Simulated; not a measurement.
# V2Ca5N6, r2SCAN +U: a self-consistent calculation at fixed positions

Program: an electronic-structure code (development build), plane waves with its own PAW datasets. The cell is a crystal's, with a point defect. It was generated, and needn't be a real material.

## Input

Lengths are in Å, energies in eV and positions fractional. Keys for the starting density, mixing and convergence are left out.

```yaml
crystal:
  lattice:
    - [6.838418, 0.056943, -0.062629]
    - [0.04293, 5.107972, 0.07571]
    - [1.257997, 0.109569, 6.631087]
  atoms:
    - { symbol: V, position: [0.801824, 0.243639, 0.303311] }
    - { symbol: V, position: [0.198517, 0.744179, 0.68559] }
    - { symbol: Ca, position: [0.399854, 0.252642, 0.881663] }
    - { symbol: Ca, position: [0.61151, 0.770098, 0.10782] }
    - { symbol: Ca, position: [0.902435, 0.259582, 0.8311] }
    - { symbol: Ca, position: [0.091098, 0.73798, 0.163316] }
    - { symbol: Ca, position: [0.330494, 0.234373, 0.401424] }
    - { symbol: "N", position: [0.614299, 0.265984, 0.134418] }
    - { symbol: "N", position: [0.379972, 0.764723, 0.859405] }
    - { symbol: "N", position: [0.317379, 0.731912, 0.420275] }
    - { symbol: "N", position: [0.685081, 0.247221, 0.573456] }
    - { symbol: "N", position: [0.930895, 0.745949, 0.811535] }
    - { symbol: "N", position: [0.051252, 0.249318, 0.198296] }
  symmetry: { detect: false, time_reversal: true }
kpoints:
  mp_grid: { grid: [3, 4, 3], shift: [0.5, 0.0, 0.0] }
magnetization:
  spin_polarized: true
scf:
  occupations: { method: fermi_dirac }
  lower_state_search: "off"
hamiltonian:
  pseudopotentials: { kind: paw }
  xc: r2scan
  hubbard:
    projectors: all-electron-ortho-atomic
    sites: [{ species: V, l: d, u_eff: 5.21 }]
total_charge: -1
basis:
  ecutwfc: 500
```

## Result

- Free energy: -17246.0497 eV per cell, -1326.6192 eV per atom (its zero depends on the PAW datasets)
- Energy extrapolated to zero smearing: -17246.0488 eV per cell
- Valence electrons: 107
- k-points at the start of the run: 19
- Spin: collinear
- Total spin moment of the cell: about 1.0 μB

Electrons near each atom are the smooth valence density's integral over a sphere (radii in Å: V 1.40, Ca 1.40, N 1.02). The spheres may overlap, only waves up to 11 Å⁻¹ are summed, and the values aren't ionic charges. The spin moments are the program's own, from other spheres that don't overlap.

| Atom | Electrons | Spin moment, μB |
|---|---|---|
| V 1 | 13.41 | 1.09 |
| V 2 | 13.12 | 0.01 |
| Ca 3 | 8.52 | 0.00 |
| Ca 4 | 8.50 | 0.01 |
| Ca 5 | 8.52 | 0.00 |
| Ca 6 | 8.52 | 0.01 |
| Ca 7 | 8.55 | 0.00 |
| N 8 | 4.93 | -0.12 |
| N 9 | 4.84 | -0.02 |
| N 10 | 4.87 | 0.00 |
| N 11 | 4.72 | -0.53 |
| N 12 | 4.79 | -0.01 |
| N 13 | 4.97 | -0.13 |

Long-wave Fourier components of the smooth valence density, as its integral over the cell times exp(-iG·r), in electrons:

| h k l | d, Å | Re | Im |
|---|---|---|---|
| 1 0 0 | 6.730 | 1.84 | -6.38 |
| 0 0 1 | 6.640 | 7.22 | -4.63 |
| 1 0 1 | 5.210 | 11.1 | 8.38 |
| 0 1 0 | 5.106 | 0.00 | -7.66 |
| 1 0 -1 | 4.357 | -10.8 | 5.16 |
| 0 1 1 | 4.107 | -12.3 | 4.78 |
| 1 1 0 | 4.089 | 20.8 | 4.36 |
| 1 -1 0 | 4.046 | -23.8 | -2.92 |
| 0 1 -1 | 3.990 | 11.9 | 6.40 |
| 1 1 1 | 3.707 | -13.5 | 0.51 |
| 1 -1 1 | 3.590 | 13.1 | -1.01 |
| 2 0 0 | 3.365 | -8.68 | 5.92 |
| 1 -1 -1 | 3.335 | 1.64 | 4.71 |
| 0 0 2 | 3.320 | -17.8 | 5.28 |

This state isn't known to be the ground state.
